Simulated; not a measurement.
# F12Hg2Ag, r2SCAN: a self-consistent calculation at fixed positions

Program: an electronic-structure code (development build), plane waves with its own PAW datasets. The cell is a known structure type with other elements put in, then strained and with its atoms displaced. It was generated, and needn't be a real material.

## Input

Lengths are in Å, energies in eV and positions fractional. Keys for the starting density, mixing and convergence are left out.

```yaml
crystal:
  lattice:
    - [9.34854, 0.007024, -0.056842]
    - [-1.413637, 2.985826, 4.661651]
    - [-0.173783, -2.719564, 4.670554]
  atoms:
    - { symbol: F, position: [0.122932, 0.749242, 0.230234] }
    - { symbol: F, position: [0.86405, 0.282797, 0.765346] }
    - { symbol: F, position: [0.179555, 0.273766, 0.621538] }
    - { symbol: F, position: [0.782932, 0.682406, 0.423151] }
    - { symbol: F, position: [0.430389, 0.723431, 0.242954] }
    - { symbol: F, position: [0.567523, 0.257357, 0.752222] }
    - { symbol: F, position: [0.394439, 0.270356, 0.192046] }
    - { symbol: F, position: [0.637659, 0.744851, 0.781746] }
    - { symbol: F, position: [0.094975, 0.271483, 0.160396] }
    - { symbol: F, position: [0.946281, 0.776167, 0.806032] }
    - { symbol: Hg, position: [0.28337, 0.549741, 0.216492] }
    - { symbol: Hg, position: [0.712503, 0.478465, 0.816864] }
    - { symbol: F, position: [0.283166, 0.75753, 0.845021] }
    - { symbol: F, position: [0.717963, 0.22699, 0.186882] }
    - { symbol: Ag, position: [0.017527, 0.992855, 0.978071] }
kpoints:
  mp_grid: { grid: [2, 4, 4], shift: [0.0, 0.5, 0.5] }
magnetization:
  spin_polarized: false
scf:
  occupations: { method: fermi_dirac }
  lower_state_search: "off"
hamiltonian:
  pseudopotentials: { kind: paw }
  xc: r2scan
basis:
  ecutwfc: 500
```

## Result

- Free energy: -44946.4398 eV per cell, -2996.4293 eV per atom (its zero depends on the PAW datasets)
- Energy extrapolated to zero smearing: -44946.3259 eV per cell
- Valence electrons: 143
- k-points at the start of the run: 16
- Spin: not polarised

Electrons near each atom are the smooth valence density's integral over a sphere (radii in Å: F 0.96, Hg 1.40, Ag 1.40). The spheres may overlap, only waves up to 11 Å⁻¹ are summed, and the values aren't ionic charges.

| Atom | Electrons |
|---|---|
| F 1 | 6.72 |
| F 2 | 6.62 |
| F 3 | 6.65 |
| F 4 | 6.64 |
| F 5 | 7.26 |
| F 6 | 6.79 |
| F 7 | 6.58 |
| F 8 | 6.78 |
| F 9 | 6.64 |
| F 10 | 6.68 |
| Hg 11 | 20.42 |
| Hg 12 | 19.84 |
| F 13 | 6.73 |
| F 14 | 6.66 |
| Ag 15 | 18.19 |

Long-wave Fourier components of the smooth valence density, as its integral over the cell times exp(-iG·r), in electrons:

| h k l | d, Å | Re | Im |
|---|---|---|---|
| 1 0 0 | 9.012 | 10.3 | -1.87 |
| 0 1 0 | 4.923 | -21.3 | 2.83 |
| 1 -1 0 | 4.897 | 14.6 | -3.66 |
| 0 0 1 | 4.811 | 31.9 | 2.85 |
| 0 1 1 | 4.662 | 12.9 | 3.80 |
| 2 0 0 | 4.506 | -19.1 | -8.29 |
| 1 -1 -1 | 4.450 | -25.2 | -10.1 |
| 1 0 1 | 4.407 | -26.7 | 1.75 |
| 1 0 -1 | 4.098 | 47.8 | -7.47 |
| 1 1 0 | 3.909 | 27.9 | -1.80 |
| 1 1 1 | 3.888 | 56.0 | -2.99 |
| 2 -1 0 | 3.870 | 49.3 | -1.57 |
| 2 -1 -1 | 3.545 | 27.2 | -4.69 |
| 2 0 1 | 3.442 | 22.8 | -0.66 |

This state isn't known to be the ground state.
